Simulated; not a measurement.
# Sr2V2O4, r2SCAN +U: a self-consistent calculation at fixed positions

Program: an electronic-structure code (development build), plane waves with its own PAW datasets. The cell is a known structure type with other elements put in, at an estimated volume. It was generated, and needn't be a real material.

## Input

Lengths are in Å, energies in eV and positions fractional. Keys for the starting density, mixing and convergence are left out.

```yaml
crystal:
  lattice:
    - [3.563348, 0.0, 0.0]
    - [1.781674, -8.159218, 0.0]
    - [0.0, 0.0, -3.919183]
  atoms:
    - { symbol: Sr, position: [0.3314, 0.3372, 0.75], spin: 0.0 }
    - { symbol: Sr, position: [0.6686, 0.6628, 0.25], spin: 0.0 }
    - { symbol: V, position: [0.061, 0.878, 0.75], spin: 2.0 }
    - { symbol: V, position: [0.939, 0.122, 0.25], spin: -2.0 }
    - { symbol: O, position: [0.945, 0.11, 0.75], spin: 0.0 }
    - { symbol: O, position: [0.055, 0.89, 0.25], spin: 0.0 }
    - { symbol: O, position: [0.178, 0.644, 0.75], spin: 0.0 }
    - { symbol: O, position: [0.822, 0.356, 0.25], spin: 0.0 }
kpoints:
  mp_grid: { grid: [5, 3, 5], shift: [0.5, 0.0, 0.0] }
magnetization:
  spin_polarized: true
scf:
  occupations: { method: fermi_dirac }
hamiltonian:
  pseudopotentials: { kind: paw }
  xc: r2scan
  hubbard:
    projectors: all-electron-ortho-atomic
    sites: [{ species: V, l: d, u_eff: 3.15 }]
basis:
  ecutwfc: 500
```

## Result

- Free energy: -15224.2066 eV per cell, -1903.0258 eV per atom (its zero depends on the PAW datasets)
- Energy extrapolated to zero smearing: -15224.2058 eV per cell
- Valence electrons: 70
- k-points at the start of the run: 38 (the crystal's symmetry wasn't imposed)
- Spin: collinear
- Total spin moment of the cell: about 0.0 μB

Electrons near each atom are the smooth valence density's integral over a sphere (radii in Å: Sr 1.40, V 1.40, O 0.95). The spheres may overlap, only waves up to 11 Å⁻¹ are summed, and the values aren't ionic charges. The spin moments are the program's own, from other spheres that don't overlap.

| Atom | Electrons | Spin moment, μB |
|---|---|---|
| Sr 1 | 8.14 | -0.02 |
| Sr 2 | 8.14 | 0.02 |
| V 3 | 13.03 | 1.85 |
| V 4 | 13.03 | -1.85 |
| O 5 | 5.89 | -0.05 |
| O 6 | 5.89 | 0.05 |
| O 7 | 5.74 | -0.01 |
| O 8 | 5.74 | 0.01 |

Long-wave Fourier components of the smooth valence density, as its integral over the cell times exp(-iG·r), in electrons:

| h k l | d, Å | Re | Im |
|---|---|---|---|
| 0 1 0 | 8.159 | 10.0 | 0.00 |
| 0 2 0 | 4.080 | -5.56 | 0.00 |
| 0 1 1 | 3.533 | -4.81 | 0.00 |
| 0 1 -1 | 3.533 | 4.81 | 0.00 |
| 1 0 0 | 3.481 | 25.4 | 0.00 |
| 1 1 0 | 3.481 | 25.4 | 0.00 |
| 1 2 0 | 2.981 | 11.7 | 0.00 |
| 1 -1 0 | 2.981 | 11.7 | 0.00 |
| 0 2 1 | 2.826 | -6.44 | 0.00 |
| 0 2 -1 | 2.826 | 6.44 | 0.00 |
| 0 3 0 | 2.720 | 1.46 | 0.00 |
| 1 0 1 | 2.603 | 17.1 | 0.00 |
| 1 0 -1 | 2.603 | -17.0 | 0.00 |
| 1 1 1 | 2.603 | -17.1 | 0.00 |

This state isn't known to be the ground state.
